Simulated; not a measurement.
# H2Cr, a composed functional: a self-consistent calculation at fixed positions

Program: an electronic-structure code (development build), plane waves with its own PAW datasets. The cell is strained, with displaced atoms. It was generated, and needn't be a real material.

## Input

Lengths are in Å, energies in eV and positions fractional. Keys for the starting density, mixing and convergence are left out.

```yaml
crystal:
  lattice:
    - [-0.021472, 1.892558, 1.905969]
    - [1.894771, -0.022575, 1.907072]
    - [1.888554, 1.887445, -0.016358]
  atoms:
    - { symbol: H, position: [0.245475, 0.254525, 0.243722] }
    - { symbol: H, position: [0.746994, 0.771172, 0.746435] }
    - { symbol: Cr, position: [0.007118, 0.997599, 0.993282] }
kpoints:
  mp_grid: { grid: [5, 5, 5], shift: [0, 0, 0] }
magnetization:
  spin_polarized: false
scf:
  occupations: { method: gaussian, width: 0.0951 }
hamiltonian:
  pseudopotentials: { kind: paw }
  xc: { preset: r2scan0, exx: 0.18 }
basis:
  ecutwfc: 500
```

## Result

The hybrid ran on the mesh above. Its free energy and density were then corrected to a 8×8×8 mesh, by adding the change that an r2SCAN run showed between the two meshes.

- Free energy: -3411.5408 eV per cell, -1137.1803 eV per atom (its zero depends on the PAW datasets)
- Valence electrons: 16
- k-points at the start of the run: 63
- Spin: not polarised

Electrons near each atom are the smooth valence density's integral over a sphere (radii in Å: H 0.66, Cr 1.40). The spheres may overlap, only waves up to 11 Å⁻¹ are summed, and the values aren't ionic charges.

| Atom | Electrons |
|---|---|
| H 1 | 0.90 |
| H 2 | 0.90 |
| Cr 3 | 14.89 |

Long-wave Fourier components of the smooth valence density, as the integral over the cell of the density times exp(-iG·r), in electrons:

| h k l | d, Å | Re | Im |
|---|---|---|---|
| 0 1 0 | 2.212 | 7.37 | 0.11 |
| 1 0 0 | 2.211 | 7.30 | -0.33 |
| 0 0 1 | 2.203 | 7.28 | 0.31 |
| 1 1 1 | 2.178 | 7.11 | 0.09 |
| 1 1 0 | 1.915 | 5.41 | -0.14 |
| 0 1 1 | 1.902 | 5.36 | 0.40 |
| 1 0 1 | 1.901 | 5.37 | -0.06 |
| 0 1 -1 | 1.355 | 4.15 | -0.16 |
| 1 0 -1 | 1.355 | 4.14 | -0.32 |
| 1 -1 0 | 1.355 | 4.14 | -0.16 |
| 1 2 1 | 1.344 | 4.07 | 0.05 |
| 2 1 1 | 1.343 | 4.06 | -0.12 |
| 1 1 2 | 1.335 | 4.01 | 0.20 |
| 1 1 -1 | 1.157 | 2.59 | -0.19 |

This state isn't known to be the ground state. Spin polarisation was switched off, and a magnetic state may lie much lower.
